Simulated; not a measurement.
# Cu6S6, RPBE: a self-consistent calculation at fixed positions

Program: an electronic-structure code (development build), plane waves with its own PAW datasets. The cell matches entry 9008388 of the Crystallography Open Database, at 1.037 times its volume per atom.

## Input

Lengths are in Å, energies in eV and positions fractional. Keys for the starting density, mixing and convergence are left out.

```yaml
crystal:
  lattice:
    - [3.838186, 0.0, 0.0]
    - [-1.919093, 3.32396808, 0.0]
    - [0.0, 0.0, 16.5423519]
  atoms:
    - { symbol: Cu, position: [0.33333, 0.66667, 0.75], spin: 1.0 }
    - { symbol: Cu, position: [0.66666, 0.33333, 0.25], spin: 1.0 }
    - { symbol: Cu, position: [0.33333, 0.66667, 0.1072], spin: 1.0 }
    - { symbol: Cu, position: [0.66666, 0.33333, 0.6072], spin: -1.0 }
    - { symbol: Cu, position: [0.33333, 0.66667, 0.3928], spin: -1.0 }
    - { symbol: Cu, position: [0.66667, 0.33334, 0.8928], spin: -1.0 }
    - { symbol: S, position: [0.33333, 0.66667, 0.25], spin: 0.0 }
    - { symbol: S, position: [0.66666, 0.33333, 0.75], spin: 0.0 }
    - { symbol: S, position: [0.0, 0.0, 0.0611], spin: 0.0 }
    - { symbol: S, position: [0.0, 0.0, 0.5611], spin: 0.0 }
    - { symbol: S, position: [0.0, 0.0, 0.4389], spin: 0.0 }
    - { symbol: S, position: [0.0, 0.0, 0.9389], spin: 0.0 }
kpoints:
  mp_grid: { grid: [5, 5, 1], shift: [0.0, 0.0, 0.5] }
magnetization:
  spin_polarized: true
scf:
  occupations: { method: methfessel_paxton, width: 0.016 }
hamiltonian:
  pseudopotentials: { kind: paw }
  xc: rpbe
basis:
  ecutwfc: 420
```

## Result

- Free energy: -45217.5273 eV per cell, -3768.1273 eV per atom (its zero depends on the PAW datasets)
- Energy extrapolated to zero smearing: -45217.5268 eV per cell
- Valence electrons: 150
- k-points at the start of the run: 5
- Spin: collinear
- Total spin moment of the cell: about -0.4 μB

Electrons near each atom are the smooth valence density's integral over a sphere (radii in Å: Cu 1.40, S 1.32). The spheres may overlap, only waves up to 11 Å⁻¹ are summed, and the values aren't ionic charges. The spin moments are the program's own, from other spheres that don't overlap.

| Atom | Electrons | Spin moment, μB |
|---|---|---|
| Cu 1 | 18.79 | -0.06 |
| Cu 2 | 18.79 | -0.06 |
| Cu 3 | 18.62 | -0.03 |
| Cu 4 | 18.62 | -0.03 |
| Cu 5 | 18.62 | -0.03 |
| Cu 6 | 18.62 | -0.03 |
| S 7 | 5.59 | -0.03 |
| S 8 | 5.59 | -0.03 |
| S 9 | 5.57 | -0.01 |
| S 10 | 5.57 | -0.01 |
| S 11 | 5.57 | -0.01 |
| S 12 | 5.57 | -0.01 |

Long-wave Fourier components of the smooth valence density, as its integral over the cell times exp(-iG·r), in electrons:

| h k l | d, Å | Re | Im |
|---|---|---|---|
| 0 0 2 | 8.271 | -15.6 | 0.00 |
| 0 0 4 | 4.136 | -17.9 | 0.00 |
| 0 1 0 | 3.324 | -36.7 | 0.00 |
| 1 0 0 | 3.324 | -36.7 | 0.00 |
| 1 -1 0 | 3.324 | -36.7 | 0.00 |
| 0 1 1 | 3.259 | 11.6 | 0.00 |
| 0 1 -1 | 3.259 | -11.6 | 0.00 |
| 1 0 1 | 3.259 | -11.6 | 0.00 |
| 1 0 -1 | 3.259 | 11.6 | 0.00 |
| 1 -1 1 | 3.259 | 11.6 | 0.00 |
| 1 -1 -1 | 3.259 | -11.6 | 0.00 |
| 0 1 2 | 3.084 | 18.6 | 0.00 |
| 0 1 -2 | 3.084 | 18.6 | 0.00 |
| 1 0 2 | 3.084 | 18.6 | 0.00 |

This state isn't known to be the ground state.
